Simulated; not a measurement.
# Cl8Tl2PdAg2, r2SCAN: a self-consistent calculation at fixed positions

Program: an electronic-structure code (development build), plane waves with its own PAW datasets. The cell is a known structure type with other elements put in, at an estimated volume. It was generated, and needn't be a real material.

## Input

Lengths are in Å, energies in eV and positions fractional. Keys for the starting density, mixing and convergence are left out.

```yaml
crystal:
  lattice:
    - [5.661178, 3.353443, 0.0]
    - [5.661178, -3.353443, 0.0]
    - [3.216265, 0.0, -9.17394]
  atoms:
    - { symbol: Cl, position: [0.9177, 0.9177, 0.695] }
    - { symbol: Cl, position: [0.0823, 0.0823, 0.305] }
    - { symbol: Tl, position: [0.3982, 0.3982, 0.8356] }
    - { symbol: Tl, position: [0.6018, 0.6018, 0.1644] }
    - { symbol: Pd, position: [0.0, 0.0, 0.0] }
    - { symbol: Cl, position: [0.3494, 0.3494, 0.494] }
    - { symbol: Cl, position: [0.6506, 0.6506, 0.506] }
    - { symbol: Ag, position: [0.134, 0.134, 0.5993] }
    - { symbol: Ag, position: [0.866, 0.866, 0.4007] }
    - { symbol: Cl, position: [0.8965, 0.3759, 0.8711] }
    - { symbol: Cl, position: [0.6241, 0.1035, 0.1289] }
    - { symbol: Cl, position: [0.1035, 0.6241, 0.1289] }
    - { symbol: Cl, position: [0.3759, 0.8965, 0.8711] }
kpoints:
  mp_grid: { grid: [3, 3, 2], shift: [0.0, 0.0, 0.5] }
magnetization:
  spin_polarized: false
scf:
  occupations: { method: fermi_dirac }
  lower_state_search: "off"
hamiltonian:
  pseudopotentials: { kind: paw }
  xc: r2scan
basis:
  ecutwfc: 500
```

## Result

- Free energy: -53788.4805 eV per cell, -4137.5754 eV per atom (its zero depends on the PAW datasets)
- Energy extrapolated to zero smearing: -53788.3347 eV per cell
- Valence electrons: 138
- k-points at the start of the run: 6
- Spin: not polarised

Electrons near each atom are the smooth valence density's integral over a sphere (radii in Å: Cl 1.28, Tl 1.40, Pd 1.40, Ag 1.40). The spheres may overlap, only waves up to 11 Å⁻¹ are summed, and the values aren't ionic charges.

| Atom | Electrons |
|---|---|
| Cl 1 | 6.18 |
| Cl 2 | 6.18 |
| Tl 3 | 11.09 |
| Tl 4 | 11.09 |
| Pd 5 | 17.40 |
| Cl 6 | 6.19 |
| Cl 7 | 6.19 |
| Ag 8 | 17.95 |
| Ag 9 | 17.95 |
| Cl 10 | 6.22 |
| Cl 11 | 6.22 |
| Cl 12 | 6.22 |
| Cl 13 | 6.22 |

Long-wave Fourier components of the smooth valence density, as its integral over the cell times exp(-iG·r), in electrons:

| h k l | d, Å | Re | Im |
|---|---|---|---|
| 0 0 1 | 9.174 | 0.41 | 0.00 |
| 0 1 0 | 5.681 | 25.2 | 0.00 |
| 1 0 0 | 5.681 | 25.2 | 0.00 |
| 1 1 1 | 5.470 | 30.5 | 0.00 |
| 1 1 0 | 5.342 | 16.6 | 0.00 |
| 0 1 1 | 5.262 | 13.1 | 0.00 |
| 1 0 1 | 5.262 | 13.1 | 0.00 |
| 0 0 2 | 4.587 | 16.8 | 0.00 |
| 0 1 -1 | 4.489 | -25.2 | 0.00 |
| 1 0 -1 | 4.489 | -25.2 | 0.00 |
| 1 1 2 | 4.242 | -16.0 | 0.00 |
| 1 1 -1 | 4.068 | 9.84 | 0.00 |
| 0 1 2 | 3.922 | 7.48 | 0.00 |
| 1 0 2 | 3.922 | 7.48 | 0.00 |

This state isn't known to be the ground state.
